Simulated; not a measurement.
# CrS, r2SCAN: a self-consistent calculation at fixed positions

Program: an electronic-structure code (development build), plane waves with its own PAW datasets. The cell is a known structure type with other elements put in, at an estimated volume. It was generated, and needn't be a real material.

## Input

Lengths are in Å, energies in eV and positions fractional. Keys for the starting density, mixing and convergence are left out.

```yaml
crystal:
  lattice:
    - [0.0, 2.64757953, 2.64757953]
    - [2.64757953, 0.0, 2.64757953]
    - [2.64757953, 2.64757953, 0.0]
  atoms:
    - { symbol: Cr, position: [0.0, 0.0, 0.0], spin: 4.0 }
    - { symbol: S, position: [0.5, 0.5, 0.5] }
kpoints:
  mp_grid: { grid: [6, 6, 6], shift: [0.0, 0.0, 0.0] }
magnetization:
  spin_polarized: true
scf:
  occupations: { method: fermi_dirac, width: 0.0224 }
hamiltonian:
  pseudopotentials: { kind: paw }
  xc: r2scan
basis:
  ecutwfc: 500
```

## Result

- Free energy: -4290.1073 eV per cell, -2145.0537 eV per atom (its zero depends on the PAW datasets)
- Energy extrapolated to zero smearing: -4290.1061 eV per cell
- Valence electrons: 20
- k-points at the start of the run: 16
- Spin: collinear
- Total spin moment of the cell: about 4.0 μB

Electrons near each atom are the smooth valence density's integral over a sphere (radii in Å: Cr 1.40, S 1.32). The spheres may overlap, only waves up to 11 Å⁻¹ are summed, and the values aren't ionic charges. The spin moments are the program's own, from other spheres that don't overlap.

| Atom | Electrons | Spin moment, μB |
|---|---|---|
| Cr 1 | 12.88 | 3.69 |
| S 2 | 5.39 | -0.08 |

Long-wave Fourier components of the smooth valence density, as the integral over the cell of the density times exp(-iG·r), in electrons:

| h k l | d, Å | Re | Im |
|---|---|---|---|
| 0 0 1 | 3.057 | 6.75 | 0.00 |
| 0 1 0 | 3.057 | 6.75 | 0.00 |
| 1 0 0 | 3.057 | 6.75 | 0.00 |
| 1 1 1 | 3.057 | 6.75 | 0.00 |
| 0 1 1 | 2.648 | 10.7 | 0.00 |
| 1 0 1 | 2.648 | 10.7 | 0.00 |
| 1 1 0 | 2.648 | 10.7 | 0.00 |
| 0 1 -1 | 1.872 | 6.79 | 0.00 |
| 1 0 -1 | 1.872 | 6.79 | 0.00 |
| 1 1 2 | 1.872 | 6.79 | 0.00 |
| 1 2 1 | 1.872 | 6.79 | 0.00 |
| 1 -1 0 | 1.872 | 6.79 | 0.00 |
| 2 1 1 | 1.872 | 6.79 | 0.00 |
| 0 1 2 | 1.597 | 5.01 | 0.00 |

This state isn't known to be the ground state.
